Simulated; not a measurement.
# CaAuBi, a composed functional: a self-consistent calculation at fixed positions

Program: an electronic-structure code (development build), plane waves with its own PAW datasets. The cell is strained, with displaced atoms. It was generated, and needn't be a real material.

## Input

Lengths are in Å, energies in eV and positions fractional. Keys for the starting density, mixing and convergence are left out.

```yaml
crystal:
  lattice:
    - [-0.01018, 3.594576, 3.441418]
    - [3.433918, 0.035962, 3.395275]
    - [3.497374, 3.61189, -0.027494]
  atoms:
    - { symbol: Ca, position: [0.021446, 0.975869, 0.002269] }
    - { symbol: Au, position: [0.214451, 0.288823, 0.222891] }
    - { symbol: Bi, position: [0.511429, 0.556433, 0.425496] }
kpoints:
  mp_grid: { grid: [3, 3, 3], shift: [0, 0, 0] }
magnetization:
  spin_polarized: false
scf:
  occupations: { method: fermi_dirac }
hamiltonian:
  pseudopotentials: { kind: paw }
  xc: { exchange: pbe, correlation: pbe, exx: { coeff: 0.219 } }
basis:
  ecutwfc: 420
```

## Result

The hybrid ran on the mesh above. Its free energy and density were then corrected to a 5×5×5 mesh, by adding the change that a PBE run showed between the two meshes.

- Free energy: -27366.1384 eV per cell, -9122.0461 eV per atom (its zero depends on the PAW datasets)
- Valence electrons: 44
- k-points at the start of the run: 14
- Spin: not polarised

Electrons near each atom are the smooth valence density's integral over a sphere (radii in Å: Ca 1.40, Au 1.40, Bi 1.40). The spheres may overlap, only waves up to 11 Å⁻¹ are summed, and the values aren't ionic charges.

| Atom | Electrons |
|---|---|
| Ca 1 | 8.45 |
| Au 2 | 17.90 |
| Bi 3 | 12.90 |

Long-wave Fourier components of the smooth valence density, as the integral over the cell of the density times exp(-iG·r), in electrons:

| h k l | d, Å | Re | Im |
|---|---|---|---|
| 0 0 1 | 4.077 | 0.16 | -19.1 |
| 1 0 0 | 4.051 | -0.27 | -14.3 |
| 1 1 1 | 4.032 | -5.57 | 13.9 |
| 0 1 0 | 3.978 | -6.33 | -9.33 |
| 1 0 1 | 3.585 | 2.53 | -2.52 |
| 0 1 1 | 3.470 | 2.10 | 2.87 |
| 1 1 0 | 3.432 | 1.33 | -3.35 |
| 1 1 2 | 2.512 | 19.5 | 6.07 |
| 2 1 1 | 2.486 | 19.8 | 2.74 |
| 1 -1 0 | 2.474 | 18.9 | 4.74 |
| 0 1 -1 | 2.472 | 17.5 | -7.55 |
| 1 0 -1 | 2.466 | 19.5 | -3.16 |
| 1 2 1 | 2.414 | 19.3 | -2.00 |
| 1 0 2 | 2.157 | -3.50 | 2.21 |

This state isn't known to be the ground state.
